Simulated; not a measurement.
# P10Tb2, r2SCAN: a self-consistent calculation at fixed positions

Program: an electronic-structure code (development build), plane waves with its own PAW datasets. The cell is a known structure type with other elements put in, at an estimated volume. It was generated, and needn't be a real material.

## Input

Lengths are in Å, energies in eV and positions fractional. Keys for the starting density, mixing and convergence are left out.

```yaml
crystal:
  lattice:
    - [4.887396, 0.0, 0.0]
    - [0.0, 9.36817, 0.0]
    - [-1.159963, 0.0, 5.197896]
  atoms:
    - { symbol: P, position: [0.2805, 0.25, 0.8989] }
    - { symbol: P, position: [0.7195, 0.75, 0.1011] }
    - { symbol: P, position: [0.3824, 0.5912, 0.0435] }
    - { symbol: P, position: [0.6176, 0.0912, 0.9565] }
    - { symbol: P, position: [0.6176, 0.4088, 0.9565] }
    - { symbol: P, position: [0.3824, 0.9088, 0.0435] }
    - { symbol: P, position: [0.2868, 0.5308, 0.4029] }
    - { symbol: P, position: [0.7132, 0.0308, 0.5971] }
    - { symbol: P, position: [0.7132, 0.4692, 0.5971] }
    - { symbol: P, position: [0.2868, 0.9692, 0.4029] }
    - { symbol: Tb, position: [0.0096, 0.25, 0.351] }
    - { symbol: Tb, position: [0.9904, 0.75, 0.649] }
kpoints:
  mp_grid: { grid: [4, 2, 4], shift: [0.5, 0.0, 0.0] }
magnetization:
  spin_polarized: false
scf:
  occupations: { method: cold, width: 0.0147 }
  lower_state_search: standard
hamiltonian:
  pseudopotentials: { kind: paw }
  xc: r2scan
basis:
  ecutwfc: 500
```

## Result

- Free energy: -27501.6379 eV per cell, -2291.8032 eV per atom (its zero depends on the PAW datasets)
- Energy extrapolated to zero smearing: -27501.6379 eV per cell
- Valence electrons: 88
- k-points at the start of the run: 16
- Spin: not polarised

Electrons near each atom are the smooth valence density's integral over a sphere (radii in Å: P 1.39, Tb 1.40). The spheres may overlap, only waves up to 11 Å⁻¹ are summed, and the values aren't ionic charges.

| Atom | Electrons |
|---|---|
| P 1 | 4.76 |
| P 2 | 4.76 |
| P 3 | 5.01 |
| P 4 | 5.01 |
| P 5 | 5.01 |
| P 6 | 5.01 |
| P 7 | 4.80 |
| P 8 | 4.80 |
| P 9 | 4.80 |
| P 10 | 4.80 |
| Tb 11 | 16.74 |
| Tb 12 | 16.74 |

Long-wave Fourier components of the smooth valence density, as its integral over the cell times exp(-iG·r), in electrons:

| h k l | d, Å | Re | Im |
|---|---|---|---|
| 0 0 1 | 5.198 | -10.9 | 0.00 |
| 1 0 0 | 4.770 | 16.1 | 0.00 |
| 0 2 0 | 4.684 | -18.9 | 0.00 |
| 0 1 1 | 4.545 | -16.8 | 0.00 |
| 0 1 -1 | 4.545 | 16.8 | 0.00 |
| 1 1 0 | 4.251 | -1.00 | 0.00 |
| 1 -1 0 | 4.251 | 1.00 | 0.00 |
| 1 0 -1 | 3.972 | -16.6 | 0.00 |
| 1 1 -1 | 3.657 | 22.1 | 0.00 |
| 1 -1 -1 | 3.657 | -22.1 | 0.00 |
| 0 2 1 | 3.480 | 7.84 | 0.00 |
| 0 2 -1 | 3.480 | 7.84 | 0.00 |
| 1 2 0 | 3.342 | -28.5 | 0.00 |
| 1 -2 0 | 3.342 | -28.5 | 0.00 |

This state isn't known to be the ground state.
